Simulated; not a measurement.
# Ge2Zn2S8Li4, r2SCAN: a self-consistent calculation at fixed positions

Program: an electronic-structure code (development build), plane waves with its own PAW datasets. The cell is disordered. It was generated, and needn't be a real material.

## Input

Lengths are in Å, energies in eV and positions fractional. Keys for the starting density, mixing and convergence are left out.

```yaml
crystal:
  lattice:
    - [7.182229, -1.063015, -0.367096]
    - [0.349225, 6.744126, 1.226681]
    - [-0.036604, -0.987046, 6.490702]
  atoms:
    - { symbol: Ge, position: [0.489464, 0.722034, 0.372099] }
    - { symbol: Ge, position: [0.332146, 0.980214, 0.631637] }
    - { symbol: Zn, position: [0.28015, 0.410672, 0.175533] }
    - { symbol: Zn, position: [0.360598, 0.422269, 0.741433] }
    - { symbol: S, position: [0.668883, 0.414531, 0.513839] }
    - { symbol: S, position: [0.052526, 0.210989, 0.896018] }
    - { symbol: S, position: [0.007371, 0.125095, 0.510178] }
    - { symbol: S, position: [0.405791, 0.75418, 0.966096] }
    - { symbol: S, position: [0.589088, 0.107067, 0.291306] }
    - { symbol: S, position: [0.917016, 0.480473, 0.119294] }
    - { symbol: S, position: [0.711217, 0.920407, 0.64932] }
    - { symbol: S, position: [0.860946, 0.820544, 0.296662] }
    - { symbol: Li, position: [0.216404, 0.988231, 0.207609] }
    - { symbol: Li, position: [0.671804, 0.2301, 0.896742] }
    - { symbol: Li, position: [0.01669, 0.798019, 0.860347] }
    - { symbol: Li, position: [0.04354, 0.540399, 0.515899] }
kpoints:
  mp_grid: { grid: [3, 3, 3], shift: [0.5, 0.5, 0.5] }
magnetization:
  spin_polarized: false
scf:
  occupations: { method: fermi_dirac }
  lower_state_search: "off"
hamiltonian:
  pseudopotentials: { kind: paw }
  xc: r2scan
basis:
  ecutwfc: 500
```

## Result

- Free energy: -23323.8622 eV per cell, -1457.7414 eV per atom (its zero depends on the PAW datasets)
- Energy extrapolated to zero smearing: -23323.7303 eV per cell
- Valence electrons: 112
- k-points at the start of the run: 14
- Spin: not polarised

Electrons near each atom are the smooth valence density's integral over a sphere (radii in Å: Ge 1.40, Zn 1.40, S 1.32, Li 1.40). The spheres may overlap, only waves up to 11 Å⁻¹ are summed, and the values aren't ionic charges.

| Atom | Electrons |
|---|---|
| Ge 1 | 12.58 |
| Ge 2 | 12.54 |
| Zn 3 | 10.88 |
| Zn 4 | 10.87 |
| S 5 | 5.05 |
| S 6 | 5.10 |
| S 7 | 5.07 |
| S 8 | 5.14 |
| S 9 | 5.05 |
| S 10 | 5.08 |
| S 11 | 5.10 |
| S 12 | 5.06 |
| Li 13 | 2.49 |
| Li 14 | 2.44 |
| Li 15 | 2.40 |
| Li 16 | 2.41 |

Long-wave Fourier components of the smooth valence density, as the integral over the cell of the density times exp(-iG·r), in electrons:

| h k l | d, Å | Re | Im |
|---|---|---|---|
| 1 0 0 | 7.228 | -18.5 | -18.4 |
| 0 1 0 | 6.825 | -1.24 | 1.03 |
| 0 0 1 | 6.560 | -14.3 | -1.65 |
| 1 -1 0 | 5.235 | 6.96 | 15.5 |
| 1 0 -1 | 4.934 | 4.01 | -4.15 |
| 0 1 1 | 4.791 | -3.55 | 0.75 |
| 1 0 1 | 4.785 | 18.4 | -5.21 |
| 1 1 0 | 4.729 | -2.98 | -5.30 |
| 0 1 -1 | 4.671 | -19.5 | -16.4 |
| 1 -1 -1 | 4.178 | -8.90 | 2.60 |
| 1 -1 1 | 4.011 | 9.81 | 3.15 |
| 1 1 -1 | 3.840 | -1.07 | 7.61 |
| 1 1 1 | 3.831 | -0.37 | 16.0 |
| 2 0 0 | 3.614 | 0.58 | 18.6 |

This state isn't known to be the ground state.
